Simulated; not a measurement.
# F6CoSn, r2SCAN: a self-consistent calculation at fixed positions

Program: an electronic-structure code (development build), plane waves with its own PAW datasets. The cell is strained, with displaced atoms. It was generated, and needn't be a real material.

## Input

Lengths are in Å, energies in eV and positions fractional. Keys for the starting density, mixing and convergence are left out.

```yaml
crystal:
  lattice:
    - [5.282375, -0.01599, 0.000256]
    - [-2.655035, 4.577219, 0.004247]
    - [0.00946, -3.041644, 4.753553]
  atoms:
    - { symbol: F, position: [0.427376, 0.247937, 0.246513] }
    - { symbol: F, position: [0.01602, 0.419543, 0.209114] }
    - { symbol: F, position: [0.832873, 0.852496, 0.252185] }
    - { symbol: F, position: [0.578042, 0.757996, 0.737591] }
    - { symbol: F, position: [0.978257, 0.555442, 0.757636] }
    - { symbol: F, position: [0.167003, 0.153692, 0.739421] }
    - { symbol: Co, position: [0.498568, 0.006682, 0.509566] }
    - { symbol: Sn, position: [0.025303, 0.001653, 0.011657] }
kpoints:
  mp_grid: { grid: [4, 5, 4], shift: [0.0, 0.0, 0.0] }
magnetization:
  spin_polarized: false
scf:
  occupations: { method: gaussian, width: 0.0626 }
  lower_state_search: "off"
hamiltonian:
  pseudopotentials: { kind: paw }
  xc: r2scan
basis:
  ecutwfc: 500
```

## Result

- Free energy: -16025.8500 eV per cell, -2003.2313 eV per atom (its zero depends on the PAW datasets)
- Energy extrapolated to zero smearing: -16025.8238 eV per cell
- Valence electrons: 73
- k-points at the start of the run: 42
- Spin: not polarised

Electrons near each atom are the smooth valence density's integral over a sphere (radii in Å: F 0.96, Co 1.39, Sn 1.40). The spheres may overlap, only waves up to 11 Å⁻¹ are summed, and the values aren't ionic charges.

| Atom | Electrons |
|---|---|
| F 1 | 6.75 |
| F 2 | 6.71 |
| F 3 | 6.74 |
| F 4 | 6.65 |
| F 5 | 6.70 |
| F 6 | 6.69 |
| Co 7 | 15.37 |
| Sn 8 | 12.85 |

Long-wave Fourier components of the smooth valence density, as the integral over the cell of the density times exp(-iG·r), in electrons:

| h k l | d, Å | Re | Im |
|---|---|---|---|
| 0 0 1 | 4.756 | -2.88 | 0.31 |
| 1 -1 0 | 4.367 | 3.07 | -1.26 |
| 0 1 -1 | 4.349 | 1.44 | -0.14 |
| 1 0 0 | 4.346 | 3.43 | -1.28 |
| 1 -1 1 | 3.856 | 17.0 | -2.51 |
| 0 1 0 | 3.851 | 19.4 | -1.68 |
| 1 0 -1 | 3.841 | 21.2 | -0.22 |
| 1 -1 -1 | 2.817 | 20.7 | 1.47 |
| 1 0 1 | 2.811 | 24.1 | -2.26 |
| 0 1 -2 | 2.809 | 23.4 | 1.14 |
| 1 -2 1 | 2.646 | 7.20 | -1.14 |
| 2 -1 0 | 2.641 | 6.58 | -0.96 |
| 1 1 -1 | 2.632 | 2.60 | 0.76 |
| 0 1 1 | 2.423 | -11.6 | -0.66 |

This state isn't known to be the ground state. Spin polarisation was switched off, and a magnetic state may lie much lower.
